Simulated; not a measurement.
# Pr2Si4Os4, PBE: a self-consistent calculation at fixed positions

Program: an electronic-structure code (development build), plane waves with its own PAW datasets. The cell matches entry 1533059 of the Crystallography Open Database, at 1.032 times its volume per atom.

## Input

Lengths are in Å, energies in eV and positions fractional. Keys for the starting density, mixing and convergence are left out.

```yaml
crystal:
  lattice:
    - [0.0, 0.0, 10.00446962]
    - [4.21135527, 0.0, 0.0]
    - [0.0, 4.21135527, 0.0]
  atoms:
    - { symbol: Pr, position: [0.0, 0.0, 0.0] }
    - { symbol: Pr, position: [0.5, 0.5, 0.5] }
    - { symbol: Si, position: [0.3697, 0.0, 0.0] }
    - { symbol: Si, position: [0.8697, 0.5, 0.5] }
    - { symbol: Si, position: [0.1303, 0.5, 0.5] }
    - { symbol: Si, position: [0.6303, 0.0, 0.0] }
    - { symbol: Os, position: [0.25, 0.0, 0.5] }
    - { symbol: Os, position: [0.75, 0.5, 0.0] }
    - { symbol: Os, position: [0.25, 0.5, 0.0] }
    - { symbol: Os, position: [0.75, 0.0, 0.5] }
kpoints:
  mp_grid: { grid: [2, 4, 4], shift: [0.0, 0.5, 0.5] }
magnetization:
  spin_polarized: true
scf:
  occupations: { method: fermi_dirac }
hamiltonian:
  pseudopotentials: { kind: paw }
  xc: pbe
basis:
  ecutwfc: 420
```

## Result

- Free energy: -61957.5852 eV per cell, -6195.7585 eV per atom (its zero depends on the PAW datasets)
- Energy extrapolated to zero smearing: -61957.3857 eV per cell
- Valence electrons: 106
- k-points at the start of the run: 6
- Spin: collinear
- Total spin moment of the cell: about 4.0 μB

Electrons near each atom are the smooth valence density's integral over a sphere (radii in Å: Pr 1.40, Si 1.40, Os 1.40). The spheres may overlap, only waves up to 11 Å⁻¹ are summed, and the values aren't ionic charges. The spin moments are the program's own, from other spheres that don't overlap.

| Atom | Electrons | Spin moment, μB |
|---|---|---|
| Pr 1 | 10.42 | 2.01 |
| Pr 2 | 10.42 | 2.01 |
| Si 3 | 3.96 | 0.00 |
| Si 4 | 3.96 | 0.00 |
| Si 5 | 3.96 | 0.00 |
| Si 6 | 3.96 | 0.00 |
| Os 7 | 15.05 | -0.08 |
| Os 8 | 15.05 | -0.08 |
| Os 9 | 15.05 | -0.08 |
| Os 10 | 15.05 | -0.08 |

Long-wave Fourier components of the smooth valence density, as its integral over the cell times exp(-iG·r), in electrons:

| h k l | d, Å | Re | Im |
|---|---|---|---|
| 2 0 0 | 5.002 | -34.0 | 0.00 |
| 1 0 1 | 3.881 | 10.1 | 0.00 |
| 1 0 -1 | 3.881 | 10.1 | 0.00 |
| 1 1 0 | 3.881 | 10.1 | 0.00 |
| 1 -1 0 | 3.881 | 10.1 | 0.00 |
| 0 1 1 | 2.978 | -20.8 | 0.00 |
| 0 1 -1 | 2.978 | -20.8 | 0.00 |
| 3 0 1 | 2.614 | 11.1 | 0.00 |
| 3 0 -1 | 2.614 | 11.1 | 0.00 |
| 3 1 0 | 2.614 | 11.1 | 0.00 |
| 3 -1 0 | 2.614 | 11.1 | 0.00 |
| 2 1 1 | 2.559 | 38.5 | 0.00 |
| 2 1 -1 | 2.559 | 38.5 | 0.00 |
| 2 -1 1 | 2.559 | 38.5 | 0.00 |

This state isn't known to be the ground state. An open f shell has many self-consistent states, and a run often ends in a higher one.
